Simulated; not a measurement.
# Ti4C2S2, LDA +U: a self-consistent calculation at fixed positions

Program: an electronic-structure code (development build), plane waves with its own PAW datasets. The cell is strained, with displaced atoms. It was generated, and needn't be a real material.

## Input

Lengths are in Å, energies in eV and positions fractional. Keys for the starting density, mixing and convergence are left out.

```yaml
crystal:
  lattice:
    - [1.604343, 2.778747, -0.008403]
    - [-1.606395, 2.779932, -0.014518]
    - [0.021337, -0.046174, 11.038489]
  atoms:
    - { symbol: Ti, position: [0.341091, 0.344543, 0.094219], spin: 1.0 }
    - { symbol: Ti, position: [0.688979, 0.655462, 0.601751], spin: 1.0 }
    - { symbol: Ti, position: [0.330131, 0.318532, 0.40567], spin: 1.0 }
    - { symbol: Ti, position: [0.667905, 0.66761, 0.898462], spin: 1.0 }
    - { symbol: C, position: [0.990552, 0.978498, 0.001255], spin: 0.0 }
    - { symbol: C, position: [0.971879, 0.012151, 0.491828], spin: 0.0 }
    - { symbol: S, position: [0.675498, 0.675703, 0.244913], spin: 0.0 }
    - { symbol: S, position: [0.33777, 0.313107, 0.751374], spin: 0.0 }
kpoints:
  mp_grid: { grid: [6, 6, 2], shift: [0.0, 0.5, 0.5] }
magnetization:
  spin_polarized: true
scf:
  occupations: { method: gaussian, width: 0.0827 }
hamiltonian:
  pseudopotentials: { kind: paw }
  xc: lda
  hubbard:
    projectors: all-electron-ortho-atomic
    sites: [{ species: Ti, l: d, u_eff: 4.97 }]
    double_counting: amf
basis:
  ecutwfc: 420
```

## Result

- Free energy: -12037.3527 eV per cell, -1504.6691 eV per atom (its zero depends on the PAW datasets)
- Energy extrapolated to zero smearing: -12037.3510 eV per cell
- Valence electrons: 68
- k-points at the start of the run: 36
- Spin: collinear
- Total spin moment of the cell: about 0.0 μB

Electrons near each atom are the smooth valence density's integral over a sphere (radii in Å: Ti 1.40, C 1.06, S 1.32). The spheres may overlap, only waves up to 11 Å⁻¹ are summed, and the values aren't ionic charges. The spin moments are the program's own, from other spheres that don't overlap.

| Atom | Electrons | Spin moment, μB |
|---|---|---|
| Ti 1 | 11.49 | 0.01 |
| Ti 2 | 11.35 | -0.02 |
| Ti 3 | 11.48 | 0.00 |
| Ti 4 | 11.44 | -0.02 |
| C 5 | 3.95 | 0.00 |
| C 6 | 3.96 | 0.00 |
| S 7 | 5.56 | 0.00 |
| S 8 | 5.64 | 0.00 |

Long-wave Fourier components of the smooth valence density, as its integral over the cell times exp(-iG·r), in electrons:

| h k l | d, Å | Re | Im |
|---|---|---|---|
| 0 0 1 | 11.038 | 0.25 | 0.65 |
| 0 0 2 | 5.519 | 11.1 | 0.07 |
| 0 0 3 | 3.679 | -0.35 | -1.13 |
| 0 1 0 | 2.781 | -11.4 | -0.17 |
| 1 0 0 | 2.779 | -10.8 | 1.20 |
| 1 1 0 | 2.779 | -12.4 | 0.89 |
| 0 0 4 | 2.760 | -12.2 | 0.62 |
| 0 1 -1 | 2.702 | 8.84 | 1.72 |
| 1 1 -1 | 2.700 | -8.39 | 1.35 |
| 1 0 -1 | 2.696 | 8.76 | -0.40 |
| 1 0 1 | 2.695 | -10.7 | -0.25 |
| 0 1 1 | 2.692 | -9.82 | 0.60 |
| 1 1 1 | 2.690 | 11.0 | -0.06 |
| 0 1 -2 | 2.491 | 0.65 | -2.27 |

This state isn't known to be the ground state.
